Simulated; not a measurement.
# Cu2F4, HSE06: a self-consistent calculation at fixed positions

Program: an electronic-structure code (development build), plane waves with its own PAW datasets. The cell is strained, with displaced atoms. It was generated, and needn't be a real material.

## Input

Lengths are in Å, energies in eV and positions fractional. Keys for the starting density, mixing and convergence are left out.

```yaml
crystal:
  lattice:
    - [4.633089, -0.008649, 0.005726]
    - [-0.008555, 4.573014, 0.008306]
    - [-0.385127, 0.006759, 3.335948]
  atoms:
    - { symbol: Cu, position: [0.996984, 0.997614, 0.990387] }
    - { symbol: Cu, position: [0.491422, 0.491523, 0.509632] }
    - { symbol: F, position: [0.290736, 0.297625, 0.028473] }
    - { symbol: F, position: [0.192711, 0.821609, 0.450595] }
    - { symbol: F, position: [0.700365, 0.68041, 0.966714] }
    - { symbol: F, position: [0.791347, 0.188207, 0.57125] }
kpoints:
  mp_grid: { grid: [2, 2, 3], shift: [0, 0, 0] }
magnetization:
  spin_polarized: false
scf:
  occupations: { method: cold, width: 0.0128 }
hamiltonian:
  pseudopotentials: { kind: paw }
  xc: hse06
basis:
  ecutwfc: 420
```

## Result

The hybrid ran on the mesh above. Its free energy and density were then corrected to a 4×4×5 mesh, by adding the change that a PBE run showed between the two meshes.

- Free energy: -16477.9499 eV per cell, -2746.3250 eV per atom (its zero depends on the PAW datasets)
- Valence electrons: 66
- k-points at the start of the run: 8
- Spin: not polarised

Electrons near each atom are the smooth valence density's integral over a sphere (radii in Å: Cu 1.40, F 0.96). The spheres may overlap, only waves up to 11 Å⁻¹ are summed, and the values aren't ionic charges.

| Atom | Electrons |
|---|---|
| Cu 1 | 19.00 |
| Cu 2 | 18.59 |
| F 3 | 6.73 |
| F 4 | 6.74 |
| F 5 | 6.72 |
| F 6 | 6.75 |

Long-wave Fourier components of the smooth valence density, as its integral over the cell times exp(-iG·r), in electrons:

| h k l | d, Å | Re | Im |
|---|---|---|---|
| 1 0 0 | 4.603 | 0.30 | -0.48 |
| 0 1 0 | 4.573 | 0.60 | -1.10 |
| 0 0 1 | 3.336 | 0.59 | 2.73 |
| 1 -1 0 | 3.250 | 32.6 | -1.09 |
| 1 1 0 | 3.239 | 31.9 | 1.43 |
| 1 0 -1 | 2.860 | 27.9 | 1.11 |
| 0 1 1 | 2.700 | 21.6 | 0.49 |
| 0 1 -1 | 2.691 | 18.2 | 0.55 |
| 1 0 1 | 2.567 | 15.9 | 0.89 |
| 1 -1 -1 | 2.430 | 18.0 | -0.70 |
| 1 1 -1 | 2.419 | -16.7 | -3.94 |
| 2 0 0 | 2.302 | 10.1 | 0.66 |
| 0 2 0 | 2.287 | 12.3 | 1.16 |
| 1 1 1 | 2.239 | -14.6 | 0.35 |

This state isn't known to be the ground state.
